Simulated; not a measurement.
# Ba2Bi, a composed functional: a self-consistent calculation at fixed positions

Program: an electronic-structure code (development build), plane waves with its own PAW datasets. The cell is a known structure type with other elements put in, at an estimated volume. It was generated, and needn't be a real material.

## Input

Lengths are in Å, energies in eV and positions fractional. Keys for the starting density, mixing and convergence are left out.

```yaml
crystal:
  lattice:
    - [0.0, 4.331682, 0.0]
    - [4.331682, 0.0, 0.0]
    - [2.165841, 2.165841, -7.833124]
  atoms:
    - { symbol: Ba, position: [0.37, 0.37, 0.26] }
    - { symbol: Ba, position: [0.63, 0.63, 0.74] }
    - { symbol: Bi, position: [0.0, 0.0, 0.0] }
kpoints:
  mp_grid: { grid: [4, 4, 3], shift: [0.0, 0.0, 0.0] }
magnetization:
  spin_polarized: false
scf:
  occupations: { method: fermi_dirac }
  lower_state_search: "off"
hamiltonian:
  pseudopotentials: { kind: paw }
  xc:
    exchange: { pbe: { weight: 1.0, kappa: 0.791, mu: 0.1883 } }
    correlation: pbe
basis:
  ecutwfc: 420
```

## Result

- Free energy: -24180.2506 eV per cell, -8060.0835 eV per atom (its zero depends on the PAW datasets)
- Energy extrapolated to zero smearing: -24180.1806 eV per cell
- Valence electrons: 35
- k-points at the start of the run: 17
- Spin: not polarised

Electrons near each atom are the smooth valence density's integral over a sphere (radii in Å: Ba 1.40, Bi 1.40). The spheres may overlap, only waves up to 11 Å⁻¹ are summed, and the values aren't ionic charges.

| Atom | Electrons |
|---|---|
| Ba 1 | 7.34 |
| Ba 2 | 7.34 |
| Bi 3 | 12.92 |

Long-wave Fourier components of the smooth valence density, as its integral over the cell times exp(-iG·r), in electrons:

| h k l | d, Å | Re | Im |
|---|---|---|---|
| 0 0 1 | 7.833 | 12.6 | 0.00 |
| 0 1 0 | 4.175 | 3.26 | 0.00 |
| 0 1 1 | 4.175 | 3.27 | 0.00 |
| 1 0 0 | 4.175 | 3.26 | 0.00 |
| 1 0 1 | 4.175 | 3.27 | 0.00 |
| 0 0 2 | 3.917 | 0.17 | 0.00 |
| 0 1 2 | 3.334 | 15.0 | 0.00 |
| 0 1 -1 | 3.334 | 15.0 | 0.00 |
| 1 0 2 | 3.334 | 15.0 | 0.00 |
| 1 0 -1 | 3.334 | 15.0 | 0.00 |
| 1 1 1 | 3.063 | 15.2 | 0.00 |
| 1 -1 0 | 3.063 | 15.2 | 0.00 |
| 1 1 0 | 2.853 | 6.92 | 0.00 |
| 1 1 2 | 2.853 | 6.92 | 0.00 |

This state isn't known to be the ground state.
